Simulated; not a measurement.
# K2NaF6Al, r2SCAN: a self-consistent calculation at fixed positions

Program: an electronic-structure code (development build), plane waves with its own PAW datasets. The cell is a crystal's, with a point defect. It was generated, and needn't be a real material.

## Input

Lengths are in Å, energies in eV and positions fractional. Keys for the starting density, mixing and convergence are left out.

```yaml
crystal:
  lattice:
    - [-0.00532, 4.017862, 4.040965]
    - [4.010399, 0.010586, 4.025059]
    - [4.02556, 4.017117, -0.004575]
  atoms:
    - { symbol: K, position: [0.246757, 0.278057, 0.209084] }
    - { symbol: K, position: [0.74813, 0.740046, 0.74243] }
    - { symbol: Na, position: [0.487352, 0.51541, 0.513054] }
    - { symbol: F, position: [0.00812, 0.985099, 0.015853] }
    - { symbol: F, position: [0.766914, 0.221869, 0.208463] }
    - { symbol: F, position: [0.254662, 0.749321, 0.212167] }
    - { symbol: F, position: [0.21962, 0.788094, 0.775476] }
    - { symbol: F, position: [0.769157, 0.226694, 0.782648] }
    - { symbol: F, position: [0.221152, 0.244993, 0.771201] }
    - { symbol: Al, position: [0.79881, 0.759238, 0.193243] }
kpoints:
  mp_grid: { grid: [4, 4, 4], shift: [0.5, 0.5, 0.5] }
magnetization:
  spin_polarized: false
scf:
  occupations: { method: fermi_dirac, width: 0.0151 }
  lower_state_search: "off"
hamiltonian:
  pseudopotentials: { kind: paw }
  xc: r2scan
basis:
  ecutwfc: 500
```

## Result

- Free energy: -9966.9122 eV per cell, -996.6912 eV per atom (its zero depends on the PAW datasets)
- Energy extrapolated to zero smearing: -9966.9063 eV per cell
- Valence electrons: 72
- k-points at the start of the run: 32
- Spin: not polarised

Electrons near each atom are the smooth valence density's integral over a sphere (radii in Å: K 1.40, Na 1.40, F 0.96, Al 1.40). The spheres may overlap, only waves up to 11 Å⁻¹ are summed, and the values aren't ionic charges.

| Atom | Electrons |
|---|---|
| K 1 | 7.91 |
| K 2 | 7.89 |
| Na 3 | 8.80 |
| F 4 | 6.71 |
| F 5 | 6.63 |
| F 6 | 6.69 |
| F 7 | 6.68 |
| F 8 | 6.70 |
| F 9 | 6.71 |
| Al 10 | 2.40 |

Long-wave Fourier components of the smooth valence density, as the integral over the cell of the density times exp(-iG·r), in electrons:

| h k l | d, Å | Re | Im |
|---|---|---|---|
| 1 0 0 | 4.653 | 2.55 | -6.05 |
| 0 0 1 | 4.652 | 6.63 | 5.68 |
| 1 1 1 | 4.645 | 5.03 | -4.51 |
| 0 1 0 | 4.629 | 0.65 | -3.85 |
| 1 1 0 | 4.035 | 18.6 | -0.27 |
| 0 1 1 | 4.021 | 9.06 | -1.95 |
| 1 0 1 | 4.012 | 8.59 | -0.80 |
| 1 0 -1 | 2.855 | 16.1 | -2.37 |
| 2 1 1 | 2.849 | 15.6 | 0.93 |
| 1 1 2 | 2.844 | 7.26 | -1.04 |
| 0 1 -1 | 2.841 | 15.3 | -3.32 |
| 1 2 1 | 2.841 | 16.4 | -0.49 |
| 1 -1 0 | 2.837 | 6.28 | 2.68 |
| 2 1 0 | 2.436 | -1.27 | 4.05 |

This state isn't known to be the ground state.
